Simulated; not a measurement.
# OsCoSc2, HSE06: a self-consistent calculation at fixed positions

Program: an electronic-structure code (development build), plane waves with its own PAW datasets. The cell is a known structure type with other elements put in, then strained and with its atoms displaced. It was generated, and needn't be a real material.

## Input

Lengths are in Å, energies in eV and positions fractional. Keys for the starting density, mixing and convergence are left out.

```yaml
crystal:
  lattice:
    - [3.038992, 0.046665, 0.003678]
    - [0.046665, 3.081726, -0.002585]
    - [0.007854, -0.00552, 6.537328]
  atoms:
    - { symbol: Os, position: [0.996607, 0.987684, 0.502302] }
    - { symbol: Co, position: [0.00997, 0.998071, 0.997401] }
    - { symbol: Sc, position: [0.493872, 0.51458, 0.224055] }
    - { symbol: Sc, position: [0.509557, 0.491207, 0.780908] }
kpoints:
  mp_grid: { grid: [4, 4, 2], shift: [0, 0, 0] }
magnetization:
  spin_polarized: false
scf:
  occupations: { method: fermi_dirac }
hamiltonian:
  pseudopotentials: { kind: paw }
  xc: hse06
basis:
  ecutwfc: 420
```

## Result

The hybrid ran on the mesh above. Its free energy and density were then corrected to a 6×6×3 mesh, by adding the change that a PBE run showed between the two meshes.

- Free energy: -20782.5596 eV per cell, -5195.6399 eV per atom (its zero depends on the PAW datasets)
- Valence electrons: 55
- k-points at the start of the run: 20
- Spin: not polarised

Electrons near each atom are the smooth valence density's integral over a sphere (radii in Å: Os 1.40, Co 1.39, Sc 1.40). The spheres may overlap, only waves up to 11 Å⁻¹ are summed, and the values aren't ionic charges.

| Atom | Electrons |
|---|---|
| Os 1 | 14.83 |
| Co 2 | 16.95 |
| Sc 3 | 9.89 |
| Sc 4 | 9.93 |

Long-wave Fourier components of the smooth valence density, as its integral over the cell times exp(-iG·r), in electrons:

| h k l | d, Å | Re | Im |
|---|---|---|---|
| 0 0 1 | 6.537 | 5.11 | 0.41 |
| 0 0 2 | 3.269 | 10.4 | 0.55 |
| 0 1 0 | 3.081 | 9.32 | 1.13 |
| 1 0 0 | 3.038 | 9.23 | -0.47 |
| 0 1 -1 | 2.789 | 0.87 | -0.81 |
| 0 1 1 | 2.785 | 2.56 | -0.15 |
| 1 0 1 | 2.758 | 1.16 | -0.56 |
| 1 0 -1 | 2.752 | 2.28 | -1.26 |
| 0 1 -2 | 2.244 | 25.1 | 0.55 |
| 0 1 2 | 2.240 | 25.5 | 0.32 |
| 1 0 2 | 2.228 | 25.0 | -0.72 |
| 1 0 -2 | 2.223 | 25.2 | -0.51 |
| 1 1 0 | 2.197 | 25.4 | -0.19 |
| 0 0 3 | 2.179 | -0.17 | 0.97 |

This state isn't known to be the ground state.
